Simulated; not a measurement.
# Zn4, a composed functional: a self-consistent calculation at fixed positions

Program: an electronic-structure code (development build), plane waves with its own PAW datasets. The cell is a slab in vacuum. It was generated, and needn't be a real material.

## Input

Lengths are in Å, energies in eV and positions fractional. Keys for the starting density, mixing and convergence are left out.

```yaml
crystal:
  lattice:
    - [4.619627, 0.0, 0.0]
    - [2.423222, -3.918252, 0.0]
    - [0.0, 0.0, 16.434309]
  atoms:
    - { symbol: Zn, position: [0.695921, 0.712389, 0.200055] }
    - { symbol: Zn, position: [0.005079, 0.045818, 0.13903] }
    - { symbol: Zn, position: [0.376702, 0.365512, 0.087838] }
    - { symbol: Zn, position: [0.698433, 0.733104, 0.015861] }
kpoints:
  mp_grid: { grid: [5, 5, 1], shift: [0.5, 0.0, 0.0] }
magnetization:
  spin_polarized: false
scf:
  occupations: { method: gaussian, width: 0.086 }
  lower_state_search: "off"
hamiltonian:
  pseudopotentials: { kind: paw }
  xc: { exchange: r2scan, correlation: pbe }
basis:
  ecutwfc: 500
```

## Result

- Free energy: -13296.7706 eV per cell, -3324.1926 eV per atom (its zero depends on the PAW datasets)
- Energy extrapolated to zero smearing: -13296.7680 eV per cell
- Valence electrons: 48
- k-points at the start of the run: 13
- Spin: not polarised

Electrons near each atom are the smooth valence density's integral over a sphere (radii in Å: Zn 1.40). The spheres may overlap, only waves up to 11 Å⁻¹ are summed, and the values aren't ionic charges.

| Atom | Electrons |
|---|---|
| Zn 1 | 10.89 |
| Zn 2 | 11.01 |
| Zn 3 | 11.01 |
| Zn 4 | 10.86 |

Long-wave Fourier components of the smooth valence density, as its integral over the cell times exp(-iG·r), in electrons:

| h k l | d, Å | Re | Im |
|---|---|---|---|
| 0 0 1 | 16.434 | 33.1 | -27.7 |
| 0 0 2 | 8.217 | 5.05 | -30.2 |
| 0 0 3 | 5.478 | -8.56 | -12.8 |
| 0 0 4 | 4.109 | -2.97 | 1.00 |
| 1 1 0 | 4.030 | -8.08 | -2.62 |
| 1 0 0 | 3.929 | -3.49 | 11.0 |
| 0 1 0 | 3.918 | -0.41 | 8.80 |
| 1 1 1 | 3.914 | -8.24 | 2.39 |
| 1 1 -1 | 3.914 | -3.03 | -1.11 |
| 1 0 1 | 3.821 | 2.01 | 5.43 |
| 1 0 -1 | 3.821 | -9.29 | 6.22 |
| 0 1 1 | 3.811 | 2.68 | 2.94 |
| 0 1 -1 | 3.811 | -5.05 | 5.84 |
| 1 1 2 | 3.618 | -2.04 | 2.96 |

This state isn't known to be the ground state.
